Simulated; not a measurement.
# RuSr2H6, r2SCAN: a self-consistent calculation at fixed positions

Program: an electronic-structure code (development build), plane waves with its own PAW datasets. The cell is strained, with displaced atoms. It was generated, and needn't be a real material.

## Input

Lengths are in Å, energies in eV and positions fractional. Keys for the starting density, mixing and convergence are left out.

```yaml
crystal:
  lattice:
    - [0.068294, 3.952212, 3.951113]
    - [3.80059, 0.067943, 3.951464]
    - [3.854173, 4.006146, 0.014361]
  atoms:
    - { symbol: Ru, position: [0.989348, 0.002335, 0.002925] }
    - { symbol: Sr, position: [0.243012, 0.26224, 0.263994] }
    - { symbol: Sr, position: [0.776751, 0.75252, 0.746591] }
    - { symbol: H, position: [0.763997, 0.236117, 0.192174] }
    - { symbol: H, position: [0.232769, 0.773027, 0.197416] }
    - { symbol: H, position: [0.196495, 0.7452, 0.807969] }
    - { symbol: H, position: [0.752269, 0.216849, 0.797026] }
    - { symbol: H, position: [0.176668, 0.230743, 0.792793] }
    - { symbol: H, position: [0.7353, 0.802602, 0.214929] }
kpoints:
  mp_grid: { grid: [4, 4, 4], shift: [0.5, 0.5, 0.0] }
magnetization:
  spin_polarized: false
scf:
  occupations: { method: methfessel_paxton, width: 0.0303 }
  lower_state_search: "off"
hamiltonian:
  pseudopotentials: { kind: paw }
  xc: r2scan
basis:
  ecutwfc: 500
```

## Result

- Free energy: -13102.4460 eV per cell, -1455.8273 eV per atom (its zero depends on the PAW datasets)
- Energy extrapolated to zero smearing: -13102.4460 eV per cell
- Valence electrons: 42
- k-points at the start of the run: 32
- Spin: not polarised

Electrons near each atom are the smooth valence density's integral over a sphere (radii in Å: Ru 1.40, Sr 1.40, H 0.66). The spheres may overlap, only waves up to 11 Å⁻¹ are summed, and the values aren't ionic charges.

| Atom | Electrons |
|---|---|
| Ru 1 | 15.67 |
| Sr 2 | 7.99 |
| Sr 3 | 7.99 |
| H 4 | 0.73 |
| H 5 | 0.69 |
| H 6 | 0.69 |
| H 7 | 0.68 |
| H 8 | 0.72 |
| H 9 | 0.67 |

Long-wave Fourier components of the smooth valence density, as the integral over the cell of the density times exp(-iG·r), in electrons:

| h k l | d, Å | Re | Im |
|---|---|---|---|
| 1 1 1 | 4.553 | 13.5 | 0.64 |
| 0 0 1 | 4.531 | 13.7 | -0.21 |
| 0 1 0 | 4.447 | 13.0 | -0.16 |
| 1 0 0 | 4.446 | 14.8 | 0.90 |
| 1 1 0 | 3.944 | 1.70 | 2.07 |
| 1 0 1 | 3.944 | 1.62 | 2.24 |
| 0 1 1 | 3.792 | 1.70 | 0.30 |
| 2 1 1 | 2.794 | 16.0 | -1.13 |
| 0 1 -1 | 2.784 | 16.2 | 0.05 |
| 1 1 2 | 2.777 | 16.1 | -1.52 |
| 1 2 1 | 2.739 | 15.7 | -1.61 |
| 1 0 -1 | 2.728 | 15.8 | 0.05 |
| 1 -1 0 | 2.691 | 15.2 | 0.97 |
| 2 1 2 | 2.394 | 7.64 | 0.56 |

This state isn't known to be the ground state.
